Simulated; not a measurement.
# Pt4Zr4Ge4, r2SCAN: a self-consistent calculation at fixed positions

Program: an electronic-structure code (development build), plane waves with its own PAW datasets. The cell matches entry 8103046 of the Crystallography Open Database, at 0.972 times its volume per atom.

## Input

Lengths are in Å, energies in eV and positions fractional. Keys for the starting density, mixing and convergence are left out.

```yaml
crystal:
  lattice:
    - [6.596107, 0.0, 0.0]
    - [0.0, 3.938187, 0.0]
    - [0.0, 0.0, 7.593434]
  atoms:
    - { symbol: Pt, position: [0.14473, 0.25, 0.06331] }
    - { symbol: Pt, position: [0.35527, 0.75, 0.56331] }
    - { symbol: Pt, position: [0.64473, 0.25, 0.43669] }
    - { symbol: Pt, position: [0.85527, 0.75, 0.93669] }
    - { symbol: Zr, position: [0.02709, 0.25, 0.68275] }
    - { symbol: Zr, position: [0.47291, 0.75, 0.18275] }
    - { symbol: Zr, position: [0.52709, 0.25, 0.81725] }
    - { symbol: Zr, position: [0.97291, 0.75, 0.31725] }
    - { symbol: Ge, position: [0.25502, 0.25, 0.3786] }
    - { symbol: Ge, position: [0.24498, 0.75, 0.8786] }
    - { symbol: Ge, position: [0.75502, 0.25, 0.1214] }
    - { symbol: Ge, position: [0.74498, 0.75, 0.6214] }
kpoints:
  mp_grid: { grid: [3, 5, 3], shift: [0.5, 0.5, 0.0] }
magnetization:
  spin_polarized: false
scf:
  occupations: { method: fermi_dirac }
  lower_state_search: "off"
hamiltonian:
  pseudopotentials: { kind: paw }
  xc: r2scan
basis:
  ecutwfc: 500
```

## Result

- Free energy: -84151.5034 eV per cell, -7012.6253 eV per atom (its zero depends on the PAW datasets)
- Energy extrapolated to zero smearing: -84151.4724 eV per cell
- Valence electrons: 176
- k-points at the start of the run: 12
- Spin: not polarised

Electrons near each atom are the smooth valence density's integral over a sphere (radii in Å: Pt 1.40, Zr 1.40, Ge 1.40). The spheres may overlap, only waves up to 11 Å⁻¹ are summed, and the values aren't ionic charges.

| Atom | Electrons |
|---|---|
| Pt 1 | 17.33 |
| Pt 2 | 17.33 |
| Pt 3 | 17.33 |
| Pt 4 | 17.33 |
| Zr 5 | 10.05 |
| Zr 6 | 10.05 |
| Zr 7 | 10.05 |
| Zr 8 | 10.05 |
| Ge 9 | 13.60 |
| Ge 10 | 13.60 |
| Ge 11 | 13.60 |
| Ge 12 | 13.60 |

Long-wave Fourier components of the smooth valence density, as its integral over the cell times exp(-iG·r), in electrons:

| h k l | d, Å | Re | Im |
|---|---|---|---|
| 1 0 1 | 4.980 | 20.1 | 0.00 |
| 1 0 -1 | 4.980 | 20.1 | 0.00 |
| 0 0 2 | 3.797 | 18.7 | 0.00 |
| 0 1 1 | 3.496 | -22.9 | 0.00 |
| 0 1 -1 | 3.496 | 22.9 | 0.00 |
| 2 0 0 | 3.298 | -27.7 | 0.00 |
| 1 0 2 | 3.291 | 10.9 | 0.00 |
| 1 0 -2 | 3.291 | -10.9 | 0.00 |
| 1 1 1 | 3.089 | -2.38 | 0.00 |
| 1 1 -1 | 3.089 | -2.38 | 0.00 |
| 1 -1 1 | 3.089 | 2.38 | 0.00 |
| 1 -1 -1 | 3.089 | 2.38 | 0.00 |
| 2 0 1 | 3.025 | -7.61 | 0.00 |
| 2 0 -1 | 3.025 | 7.61 | 0.00 |

This state isn't known to be the ground state.
